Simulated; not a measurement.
# Ir4Er2, PBE: a self-consistent calculation at fixed positions

Program: an electronic-structure code (development build), plane waves with its own PAW datasets. The cell is strained, with displaced atoms. It was generated, and needn't be a real material.

## Input

Lengths are in Å, energies in eV and positions fractional. Keys for the starting density, mixing and convergence are left out.

```yaml
crystal:
  lattice:
    - [-0.058968, 3.83734, 3.859951]
    - [3.818626, -0.008009, 3.808993]
    - [3.824527, 3.792282, -0.01391]
  atoms:
    - { symbol: Ir, position: [0.6022, 0.625298, 0.639754] }
    - { symbol: Ir, position: [0.160861, 0.65356, 0.622069] }
    - { symbol: Ir, position: [0.637321, 0.637183, 0.109972] }
    - { symbol: Ir, position: [0.60246, 0.121281, 0.657131] }
    - { symbol: Er, position: [0.982271, 0.997965, 0.014173] }
    - { symbol: Er, position: [0.226091, 0.286973, 0.204333] }
kpoints:
  mp_grid: { grid: [4, 4, 4], shift: [0.0, 0.5, 0.0] }
magnetization:
  spin_polarized: false
scf:
  occupations: { method: fermi_dirac }
  lower_state_search: "off"
hamiltonian:
  pseudopotentials: { kind: paw }
  xc: pbe
basis:
  ecutwfc: 420
```

## Result

- Free energy: -71916.5532 eV per cell, -11986.0922 eV per atom (its zero depends on the PAW datasets)
- Energy extrapolated to zero smearing: -71915.9547 eV per cell
- Valence electrons: 112
- k-points at the start of the run: 32
- Spin: not polarised

Electrons near each atom are the smooth valence density's integral over a sphere (radii in Å: Ir 1.40, Er 1.40). The spheres may overlap, only waves up to 11 Å⁻¹ are summed, and the values aren't ionic charges.

| Atom | Electrons |
|---|---|
| Ir 1 | 16.12 |
| Ir 2 | 16.11 |
| Ir 3 | 16.04 |
| Ir 4 | 16.02 |
| Er 5 | 20.05 |
| Er 6 | 20.11 |

Long-wave Fourier components of the smooth valence density, as its integral over the cell times exp(-iG·r), in electrons:

| h k l | d, Å | Re | Im |
|---|---|---|---|
| 1 0 0 | 4.490 | -2.39 | -0.90 |
| 0 0 1 | 4.420 | 7.73 | 3.27 |
| 0 1 0 | 4.412 | -2.17 | 3.97 |
| 1 1 1 | 4.399 | -8.63 | 4.95 |
| 0 1 1 | 3.850 | -1.19 | -2.16 |
| 1 1 0 | 3.841 | 2.55 | 2.57 |
| 1 0 1 | 3.818 | 3.74 | -6.89 |
| 1 0 -1 | 2.742 | 26.4 | 9.78 |
| 1 -1 0 | 2.730 | 26.0 | 7.10 |
| 2 1 1 | 2.721 | 27.7 | 9.89 |
| 1 2 1 | 2.697 | 25.4 | -5.98 |
| 0 1 -1 | 2.695 | 25.1 | -6.73 |
| 1 1 2 | 2.693 | 24.3 | 0.45 |
| 1 -1 -1 | 2.341 | 21.4 | 24.0 |

This state isn't known to be the ground state.
